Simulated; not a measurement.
# Ag6Be12, a composed functional: a self-consistent calculation at fixed positions

Program: an electronic-structure code (development build), plane waves with its own PAW datasets. The cell is a slab in vacuum. It was generated, and needn't be a real material.

## Input

Lengths are in Å, energies in eV and positions fractional. Keys for the starting density, mixing and convergence are left out.

```yaml
crystal:
  lattice:
    - [4.426797, 0.0, 0.0]
    - [-2.386312, 3.823135, 0.0]
    - [0.0, 0.0, 25.96987838]
  atoms:
    - { symbol: Ag, position: [0.758317, 0.178567, 0.37721757] }
    - { symbol: Ag, position: [0.326096, 0.47831, 0.50929898] }
    - { symbol: Ag, position: [0.88725, 0.767123, 0.64191379] }
    - { symbol: Ag, position: [0.413357, 0.513888, 0.41327564] }
    - { symbol: Ag, position: [0.988274, 0.826207, 0.54588406] }
    - { symbol: Ag, position: [0.561455, 0.140982, 0.67269774] }
    - { symbol: Be, position: [0.774821, 0.68924, 0.32767437] }
    - { symbol: Be, position: [0.364327, 0.999085, 0.46205547] }
    - { symbol: Be, position: [0.919031, 0.322157, 0.5897475] }
    - { symbol: Be, position: [0.291409, 0.185496, 0.32759771] }
    - { symbol: Be, position: [0.850932, 0.501481, 0.46093996] }
    - { symbol: Be, position: [0.451162, 0.839159, 0.59036315] }
    - { symbol: Be, position: [0.291756, 0.695035, 0.32730227] }
    - { symbol: Be, position: [0.85535, 0.987024, 0.46067406] }
    - { symbol: Be, position: [0.445924, 0.330272, 0.59266204] }
    - { symbol: Be, position: [0.074818, 0.859237, 0.39549773] }
    - { symbol: Be, position: [0.648779, 0.142084, 0.52034789] }
    - { symbol: Be, position: [0.204268, 0.446954, 0.65703827] }
kpoints:
  mp_grid: { grid: [5, 5, 1], shift: [0.0, 0.5, 0.0] }
magnetization:
  spin_polarized: false
scf:
  occupations: { method: fermi_dirac }
  lower_state_search: "off"
hamiltonian:
  pseudopotentials: { kind: paw }
  xc: { exchange: r2scan, correlation: pbesol }
efield:
  axis: 3
  dipole_correction: true
  amplitude: -0.064
basis:
  ecutwfc: 500
```

## Result

- Free energy: -46792.5828 eV per cell, -2599.5879 eV per atom (its zero depends on the PAW datasets)
- Energy extrapolated to zero smearing: -46792.5149 eV per cell
- Valence electrons: 138
- k-points at the start of the run: 13
- Spin: not polarised

Electrons near each atom are the smooth valence density's integral over a sphere (radii in Å: Ag 1.40, Be 1.31). The spheres may overlap, only waves up to 11 Å⁻¹ are summed, and the values aren't ionic charges.

| Atom | Electrons |
|---|---|
| Ag 1 | 18.46 |
| Ag 2 | 18.59 |
| Ag 3 | 18.48 |
| Ag 4 | 18.59 |
| Ag 5 | 18.59 |
| Ag 6 | 18.28 |
| Be 7 | 2.03 |
| Be 8 | 2.54 |
| Be 9 | 2.48 |
| Be 10 | 2.00 |
| Be 11 | 2.46 |
| Be 12 | 2.41 |
| Be 13 | 1.94 |
| Be 14 | 2.48 |
| Be 15 | 2.46 |
| Be 16 | 2.38 |
| Be 17 | 2.55 |
| Be 18 | 1.96 |

Long-wave Fourier components of the smooth valence density, as its integral over the cell times exp(-iG·r), in electrons:

| h k l | d, Å | Re | Im |
|---|---|---|---|
| 0 0 1 | 25.970 | -105 | 12.2 |
| 0 0 2 | 12.985 | 34.4 | -8.96 |
| 0 0 3 | 8.657 | 20.6 | -6.68 |
| 0 0 4 | 6.492 | -28.5 | 15.7 |
| 0 0 5 | 5.194 | 2.85 | -3.12 |
| 0 0 6 | 4.328 | 21.1 | -24.9 |
| 1 -1 0 | 3.905 | 11.6 | -2.71 |
| 1 -1 1 | 3.862 | 8.28 | -0.82 |
| 1 -1 -1 | 3.862 | -39.6 | -3.23 |
| 0 1 0 | 3.823 | -4.49 | 2.06 |
| 0 1 1 | 3.782 | -1.88 | 7.01 |
| 0 1 -1 | 3.782 | 20.7 | -17.6 |
| 1 0 0 | 3.755 | -6.53 | 9.41 |
| 1 -1 2 | 3.740 | -9.89 | 5.09 |

This state isn't known to be the ground state.
